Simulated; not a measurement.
# Bi2Br2Te4Al2PtLi, r2SCAN: a self-consistent calculation at fixed positions

Program: an electronic-structure code (development build), plane waves with its own PAW datasets. The cell is a stack of two films. It was generated, and needn't be a real material.

## Input

Lengths are in Å, energies in eV and positions fractional. Keys for the starting density, mixing and convergence are left out.

```yaml
crystal:
  lattice:
    - [4.340127, 0.067024, -0.004519]
    - [-2.112019, 3.638526, 0.112954]
    - [-0.021131, 0.597643, 20.482043]
  atoms:
    - { symbol: Bi, position: [0.131682, 0.870392, 0.042091] }
    - { symbol: Bi, position: [0.803087, 0.228288, 0.449069] }
    - { symbol: Br, position: [0.439098, 0.537483, 0.247337] }
    - { symbol: Br, position: [0.126053, 0.870121, 0.651339] }
    - { symbol: Te, position: [0.815187, 0.229465, 0.132648] }
    - { symbol: Te, position: [0.477415, 0.522923, 0.538463] }
    - { symbol: Te, position: [0.144092, 0.870014, 0.360115] }
    - { symbol: Te, position: [0.803037, 0.217336, 0.762568] }
    - { symbol: Al, position: [0.409683, 0.500283, 0.845709] }
    - { symbol: Al, position: [0.068336, 0.805021, 0.929054] }
    - { symbol: Pt, position: [0.708735, 0.153786, 0.892592] }
    - { symbol: Li, position: [0.40355, 0.49608, 0.972398] }
kpoints:
  mp_grid: { grid: [5, 5, 1], shift: [0.5, 0.0, 0.5] }
magnetization:
  spin_polarized: false
scf:
  occupations: { method: fermi_dirac }
  lower_state_search: "off"
hamiltonian:
  pseudopotentials: { kind: paw }
  xc: r2scan
basis:
  ecutwfc: 500
```

## Result

- Free energy: -72211.2891 eV per cell, -6017.6074 eV per atom (its zero depends on the PAW datasets)
- Energy extrapolated to zero smearing: -72211.1538 eV per cell
- Valence electrons: 135
- k-points at the start of the run: 13
- Spin: not polarised

Electrons near each atom are the smooth valence density's integral over a sphere (radii in Å: Bi 1.40, Br 1.40, Te 1.40, Al 1.40, Pt 1.40, Li 1.40). The spheres may overlap, only waves up to 11 Å⁻¹ are summed, and the values aren't ionic charges.

| Atom | Electrons |
|---|---|
| Bi 1 | 13.02 |
| Bi 2 | 12.75 |
| Br 3 | 5.94 |
| Br 4 | 5.96 |
| Te 5 | 13.91 |
| Te 6 | 13.98 |
| Te 7 | 14.01 |
| Te 8 | 13.98 |
| Al 9 | 2.03 |
| Al 10 | 2.52 |
| Pt 11 | 17.21 |
| Li 12 | 3.02 |

Long-wave Fourier components of the smooth valence density, as its integral over the cell times exp(-iG·r), in electrons:

| h k l | d, Å | Re | Im |
|---|---|---|---|
| 0 0 1 | 20.455 | 3.84 | 1.16 |
| 0 0 2 | 10.227 | 15.9 | 12.2 |
| 0 0 3 | 6.818 | -12.1 | -13.2 |
| 0 0 4 | 5.114 | -8.22 | -3.78 |
| 0 0 5 | 4.091 | -11.5 | 12.1 |
| 1 0 0 | 3.786 | 7.79 | 18.4 |
| 1 0 1 | 3.741 | -7.18 | 1.80 |
| 1 0 -1 | 3.705 | 21.5 | 15.6 |
| 1 -1 0 | 3.683 | -25.6 | 1.60 |
| 0 1 0 | 3.666 | 11.7 | -20.3 |
| 0 1 1 | 3.646 | 25.7 | -8.02 |
| 1 -1 -1 | 3.646 | -6.88 | 6.69 |
| 1 -1 1 | 3.605 | -24.9 | -4.56 |
| 1 0 2 | 3.583 | -11.7 | -5.57 |

This state isn't known to be the ground state.
